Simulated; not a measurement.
# Hf4Au2, r2SCAN: a self-consistent calculation at fixed positions

Program: an electronic-structure code (development build), plane waves with its own PAW datasets. The cell is a crystal's, with a point defect. It was generated, and needn't be a real material.

## Input

Lengths are in Å, energies in eV and positions fractional. Keys for the starting density, mixing and convergence are left out.

```yaml
crystal:
  lattice:
    - [0.007118, 6.428915, 0.078806]
    - [3.235086, 0.003559, 0.025528]
    - [1.573473, 1.538239, -5.728213]
  atoms:
    - { symbol: Hf, position: [0.182424, 0.430527, 0.295094] }
    - { symbol: Au, position: [0.689607, 0.309879, 0.299503] }
    - { symbol: Hf, position: [0.299954, 0.610708, 0.677811] }
    - { symbol: Hf, position: [0.81445, 0.740429, 0.699627] }
    - { symbol: Au, position: [0.953534, 0.04927, 0.967143] }
    - { symbol: Hf, position: [0.485049, 0.054786, 0.003384] }
kpoints:
  mp_grid: { grid: [3, 6, 3], shift: [0.0, 0.5, 0.5] }
magnetization:
  spin_polarized: false
scf:
  occupations: { method: methfessel_paxton, width: 0.0233 }
  lower_state_search: "off"
hamiltonian:
  pseudopotentials: { kind: paw }
  xc: r2scan
basis:
  ecutwfc: 500
```

## Result

- Free energy: -89258.5946 eV per cell, -14876.4324 eV per atom (its zero depends on the PAW datasets)
- Energy extrapolated to zero smearing: -89258.5947 eV per cell
- Valence electrons: 142
- k-points at the start of the run: 27
- Spin: not polarised

Electrons near each atom are the smooth valence density's integral over a sphere (radii in Å: Hf 1.40, Au 1.40). The spheres may overlap, only waves up to 11 Å⁻¹ are summed, and the values aren't ionic charges.

| Atom | Electrons |
|---|---|
| Hf 1 | 24.06 |
| Au 2 | 17.95 |
| Hf 3 | 24.02 |
| Hf 4 | 24.16 |
| Au 5 | 18.23 |
| Hf 6 | 24.30 |

Long-wave Fourier components of the smooth valence density, as the integral over the cell of the density times exp(-iG·r), in electrons:

| h k l | d, Å | Re | Im |
|---|---|---|---|
| 1 0 0 | 6.231 | -1.82 | -3.73 |
| 0 0 1 | 5.759 | 10.5 | 7.54 |
| 1 0 1 | 4.870 | -14.4 | 8.85 |
| 1 0 -1 | 3.789 | -1.00 | 3.58 |
| 0 1 0 | 3.127 | -6.95 | 0.61 |
| 2 0 0 | 3.115 | -19.6 | 11.6 |
| 0 1 1 | 3.102 | -4.25 | -6.14 |
| 2 0 1 | 3.076 | -0.18 | 4.34 |
| 1 0 2 | 2.901 | -14.4 | 9.72 |
| 0 0 2 | 2.879 | -20.3 | -3.68 |
| 1 -1 0 | 2.866 | -5.23 | 16.3 |
| 1 1 1 | 2.860 | -9.26 | -2.84 |
| 1 1 0 | 2.729 | -8.13 | 28.6 |
| 1 -1 -1 | 2.700 | -6.12 | -25.0 |

This state isn't known to be the ground state.
